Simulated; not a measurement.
# HfCo, a composed functional +U: a self-consistent calculation at fixed positions

Program: an electronic-structure code (development build), plane waves with its own PAW datasets. The cell is strained, with displaced atoms. It was generated, and needn't be a real material.

## Input

Lengths are in Å, energies in eV and positions fractional. Keys for the starting density, mixing and convergence are left out.

```yaml
crystal:
  lattice:
    - [3.249229, 0.002967, -0.104536]
    - [0.002967, 3.085024, 0.029054]
    - [-0.104536, 0.029054, 3.224862]
  atoms:
    - { symbol: Hf, position: [0.483025, 0.56853, 0.500398] }
    - { symbol: Co, position: [0.94734, 0.978592, 0.986644] }
kpoints:
  mp_grid: { grid: [6, 6, 6], shift: [0.0, 0.0, 0.0] }
magnetization:
  spin_polarized: false
scf:
  occupations: { method: methfessel_paxton, width: 0.2506 }
  lower_state_search: "off"
hamiltonian:
  pseudopotentials: { kind: paw }
  xc: { exchange: { rpbe: 0.46, slater: 0.54 }, correlation: lyp }
  hubbard:
    projectors: all-electron-ortho-atomic
    sites: [{ species: Hf, l: d, u_eff: 6.51 }]
basis:
  ecutwfc: 420
```

## Result

- Free energy: -20610.5426 eV per cell, -10305.2713 eV per atom (its zero depends on the PAW datasets)
- Energy extrapolated to zero smearing: -20610.5431 eV per cell
- Valence electrons: 43
- k-points at the start of the run: 112
- Spin: not polarised

Electrons near each atom are the smooth valence density's integral over a sphere (radii in Å: Hf 1.40, Co 1.39). The spheres may overlap, only waves up to 11 Å⁻¹ are summed, and the values aren't ionic charges.

| Atom | Electrons |
|---|---|
| Hf 1 | 24.04 |
| Co 2 | 17.00 |

Eigenvalues of the Hubbard occupation matrices (for one spin):

- Hf 1 5d: 0.23 0.24 0.30 0.33 0.35

Long-wave Fourier components of the smooth valence density, as its integral over the cell times exp(-iG·r), in electrons:

| h k l | d, Å | Re | Im |
|---|---|---|---|
| 1 0 0 | 3.244 | -5.60 | 2.38 |
| 0 0 1 | 3.219 | -4.99 | 1.16 |
| 0 1 0 | 3.085 | -3.27 | 9.15 |
| 1 0 -1 | 2.363 | 24.9 | 4.24 |
| 0 1 1 | 2.248 | 22.7 | -3.46 |
| 1 1 0 | 2.239 | 22.3 | 0.38 |
| 1 -1 0 | 2.232 | 22.0 | 9.02 |
| 1 0 1 | 2.215 | 22.9 | 5.60 |
| 0 1 -1 | 2.207 | 22.6 | -5.07 |
| 1 -1 -1 | 1.886 | -0.79 | -4.82 |
| 1 1 -1 | 1.865 | -2.35 | 6.84 |
| 1 1 1 | 1.812 | -2.81 | 7.94 |
| 1 -1 1 | 1.787 | -0.88 | -3.01 |
| 2 0 0 | 1.622 | 14.9 | 6.67 |

This state isn't known to be the ground state.
